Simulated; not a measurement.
# Rb2Cr2Cl6, BLYP: a self-consistent calculation at fixed positions

Program: an electronic-structure code (development build), plane waves with its own PAW datasets. The cell is a known structure type with other elements put in, at an estimated volume. It was generated, and needn't be a real material.

## Input

Lengths are in Å, energies in eV and positions fractional. Keys for the starting density, mixing and convergence are left out.

```yaml
crystal:
  lattice:
    - [3.64489585, 6.31314462, 0.0]
    - [-3.64489585, 6.31314462, 0.0]
    - [0.0, 0.0, 6.25298626]
  atoms:
    - { symbol: Rb, position: [0.3333, 0.3334, 0.75] }
    - { symbol: Rb, position: [0.6666, 0.6667, 0.25] }
    - { symbol: Cr, position: [0.0, 0.0, 0.0014] }
    - { symbol: Cr, position: [0.0, 0.0, 0.5014] }
    - { symbol: Cl, position: [0.1572, 0.6856, 0.2772] }
    - { symbol: Cl, position: [0.3144, 0.8428, 0.7772] }
    - { symbol: Cl, position: [0.1572, 0.1572, 0.2772] }
    - { symbol: Cl, position: [0.8428, 0.3144, 0.7772] }
    - { symbol: Cl, position: [0.6856, 0.1572, 0.2772] }
    - { symbol: Cl, position: [0.8428, 0.8428, 0.7772] }
kpoints:
  mp_grid: { grid: [3, 3, 3], shift: [0.0, 0.0, 0.5] }
magnetization:
  spin_polarized: false
scf:
  occupations: { method: fermi_dirac }
  lower_state_search: "off"
hamiltonian:
  pseudopotentials: { kind: paw }
  xc: blyp
basis:
  ecutwfc: 420
```

## Result

- Free energy: -19847.5993 eV per cell, -1984.7599 eV per atom (its zero depends on the PAW datasets)
- Energy extrapolated to zero smearing: -19847.3279 eV per cell
- Valence electrons: 88
- k-points at the start of the run: 10
- Spin: not polarised

Electrons near each atom are the smooth valence density's integral over a sphere (radii in Å: Rb 1.40, Cr 1.40, Cl 1.28). The spheres may overlap, only waves up to 11 Å⁻¹ are summed, and the values aren't ionic charges.

| Atom | Electrons |
|---|---|
| Rb 1 | 7.42 |
| Rb 2 | 7.42 |
| Cr 3 | 13.05 |
| Cr 4 | 13.05 |
| Cl 5 | 6.22 |
| Cl 6 | 6.22 |
| Cl 7 | 6.22 |
| Cl 8 | 6.22 |
| Cl 9 | 6.22 |
| Cl 10 | 6.22 |

Long-wave Fourier components of the smooth valence density, as the integral over the cell of the density times exp(-iG·r), in electrons:

| h k l | d, Å | Re | Im |
|---|---|---|---|
| 0 1 0 | 6.313 | 26.4 | 0.00 |
| 1 0 0 | 6.313 | 26.4 | 0.00 |
| 1 1 0 | 6.313 | 26.4 | 0.00 |
| 0 1 1 | 4.443 | 2.72 | 1.34 |
| 0 1 -1 | 4.443 | -2.72 | 1.35 |
| 1 0 1 | 4.443 | 2.72 | 1.35 |
| 1 0 -1 | 4.443 | -2.72 | 1.34 |
| 1 1 1 | 4.443 | -2.72 | -1.34 |
| 1 1 -1 | 4.443 | 2.72 | -1.34 |
| 1 -1 0 | 3.645 | 22.4 | 0.01 |
| 1 2 0 | 3.645 | 22.4 | 0.00 |
| 2 1 0 | 3.645 | 22.4 | 0.00 |
| 0 2 0 | 3.157 | 3.73 | 0.00 |
| 2 0 0 | 3.157 | 3.73 | 0.00 |

This state isn't known to be the ground state. Spin polarisation was switched off, and a magnetic state may lie much lower.
